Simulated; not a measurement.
# Ba2Cl4, r2SCAN: a self-consistent calculation at fixed positions

Program: an electronic-structure code (development build), plane waves with its own PAW datasets. The cell is strained, with displaced atoms. It was generated, and needn't be a real material.

## Input

Lengths are in Å, energies in eV and positions fractional. Keys for the starting density, mixing and convergence are left out.

```yaml
crystal:
  lattice:
    - [-3.769393, -0.040277, 3.794781]
    - [3.757873, -0.036746, 3.783261]
    - [0.003531, 7.451013, -0.077023]
  atoms:
    - { symbol: Ba, position: [0.001605, 0.017528, 0.002738] }
    - { symbol: Ba, position: [0.496233, 0.505457, 0.500071] }
    - { symbol: Cl, position: [0.992093, 0.490803, 0.254818] }
    - { symbol: Cl, position: [0.495799, 0.006495, 0.749054] }
    - { symbol: Cl, position: [0.995453, 0.505109, 0.744107] }
    - { symbol: Cl, position: [0.498851, 0.995222, 0.253973] }
kpoints:
  mp_grid: { grid: [4, 4, 3], shift: [0.5, 0.0, 0.0] }
magnetization:
  spin_polarized: false
scf:
  occupations: { method: fermi_dirac }
  lower_state_search: "off"
hamiltonian:
  pseudopotentials: { kind: paw }
  xc: r2scan
basis:
  ecutwfc: 500
```

## Result

- Free energy: -16280.5746 eV per cell, -2713.4291 eV per atom (its zero depends on the PAW datasets)
- Energy extrapolated to zero smearing: -16280.5746 eV per cell
- Valence electrons: 48
- k-points at the start of the run: 24
- Spin: not polarised

Electrons near each atom are the smooth valence density's integral over a sphere (radii in Å: Ba 1.40, Cl 1.28). The spheres may overlap, only waves up to 11 Å⁻¹ are summed, and the values aren't ionic charges.

| Atom | Electrons |
|---|---|
| Ba 1 | 7.27 |
| Ba 2 | 7.28 |
| Cl 3 | 6.24 |
| Cl 4 | 6.24 |
| Cl 5 | 6.24 |
| Cl 6 | 6.24 |

Long-wave Fourier components of the smooth valence density, as the integral over the cell of the density times exp(-iG·r), in electrons:

| h k l | d, Å | Re | Im |
|---|---|---|---|
| 0 0 1 | 7.450 | -0.64 | -0.12 |
| 1 0 0 | 5.348 | -0.01 | 0.04 |
| 0 1 0 | 5.332 | -0.03 | -0.72 |
| 1 0 -1 | 4.376 | 10.8 | 0.16 |
| 0 1 -1 | 4.364 | 11.5 | -0.70 |
| 1 0 1 | 4.314 | 11.1 | -0.03 |
| 0 1 1 | 4.308 | 11.1 | -0.89 |
| 1 1 0 | 3.788 | -9.06 | -1.24 |
| 1 -1 0 | 3.764 | -9.02 | 0.32 |
| 0 0 2 | 3.725 | -8.92 | -0.06 |
| 1 1 -1 | 3.405 | 1.06 | -0.35 |
| 1 -1 -1 | 3.361 | -0.29 | 0.23 |
| 1 -1 1 | 3.358 | 1.05 | 0.13 |
| 1 1 1 | 3.349 | -0.33 | -0.53 |

This state isn't known to be the ground state.
